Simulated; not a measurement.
# Ge2Pb2Cl2O8, r2SCAN: a self-consistent calculation at fixed positions

Program: an electronic-structure code (development build), plane waves with its own PAW datasets. The cell is a known structure type with other elements put in, at an estimated volume. It was generated, and needn't be a real material.

## Input

Lengths are in Å, energies in eV and positions fractional. Keys for the starting density, mixing and convergence are left out.

```yaml
crystal:
  lattice:
    - [5.831927, 0.0, 0.0]
    - [0.0, 9.691369, 0.0]
    - [0.0, 0.0, 4.585044]
  atoms:
    - { symbol: Ge, position: [0.0, 0.13176, 0.24821] }
    - { symbol: Ge, position: [0.5, 0.86824, 0.74821] }
    - { symbol: Pb, position: [0.5, 0.32266, 0.7156] }
    - { symbol: Pb, position: [0.0, 0.67734, 0.2156] }
    - { symbol: Cl, position: [0.5, 0.5359, 0.1625] }
    - { symbol: Cl, position: [0.0, 0.4641, 0.6625] }
    - { symbol: O, position: [0.0, 0.9567, 0.143] }
    - { symbol: O, position: [0.5, 0.0433, 0.643] }
    - { symbol: O, position: [0.2526, 0.2225, 0.139] }
    - { symbol: O, position: [0.2474, 0.7775, 0.639] }
    - { symbol: O, position: [0.7474, 0.2225, 0.139] }
    - { symbol: O, position: [0.7526, 0.7775, 0.639] }
    - { symbol: O, position: [0.0, 0.133, 0.622] }
    - { symbol: O, position: [0.5, 0.867, 0.122] }
kpoints:
  mp_grid: { grid: [3, 2, 4], shift: [0.0, 0.0, 0.5] }
magnetization:
  spin_polarized: false
scf:
  occupations: { method: fermi_dirac }
  lower_state_search: "off"
hamiltonian:
  pseudopotentials: { kind: paw }
  xc: r2scan
basis:
  ecutwfc: 500
```

## Result

- Free energy: -39148.3355 eV per cell, -2796.3097 eV per atom (its zero depends on the PAW datasets)
- Energy extrapolated to zero smearing: -39147.9742 eV per cell
- Valence electrons: 118
- k-points at the start of the run: 8
- Spin: not polarised

Electrons near each atom are the smooth valence density's integral over a sphere (radii in Å: Ge 1.40, Pb 1.40, Cl 1.28, O 0.95). The spheres may overlap, only waves up to 11 Å⁻¹ are summed, and the values aren't ionic charges.

| Atom | Electrons |
|---|---|
| Ge 1 | 14.82 |
| Ge 2 | 14.82 |
| Pb 3 | 11.60 |
| Pb 4 | 11.60 |
| Cl 5 | 6.12 |
| Cl 6 | 6.12 |
| O 7 | 5.48 |
| O 8 | 5.48 |
| O 9 | 5.52 |
| O 10 | 5.52 |
| O 11 | 5.52 |
| O 12 | 5.52 |
| O 13 | 5.52 |
| O 14 | 5.52 |

Long-wave Fourier components of the smooth valence density, as its integral over the cell times exp(-iG·r), in electrons:

| h k l | d, Å | Re | Im |
|---|---|---|---|
| 0 1 0 | 9.691 | 17.0 | 0.00 |
| 1 1 0 | 4.997 | 0.00 | -5.44 |
| 1 -1 0 | 4.997 | 0.00 | 5.44 |
| 0 2 0 | 4.846 | -17.1 | 0.00 |
| 0 1 1 | 4.145 | -5.78 | -1.27 |
| 0 1 -1 | 4.145 | 5.78 | -1.27 |
| 1 2 0 | 3.727 | 0.00 | -35.6 |
| 1 -2 0 | 3.727 | 0.00 | 35.6 |
| 1 0 1 | 3.604 | -1.75 | -30.7 |
| 1 0 -1 | 3.604 | -1.75 | 30.7 |
| 1 1 1 | 3.378 | 3.75 | -15.9 |
| 1 1 -1 | 3.378 | 3.75 | 15.9 |
| 1 -1 1 | 3.378 | 3.75 | -15.9 |
| 1 -1 -1 | 3.378 | 3.75 | 15.9 |

This state isn't known to be the ground state.
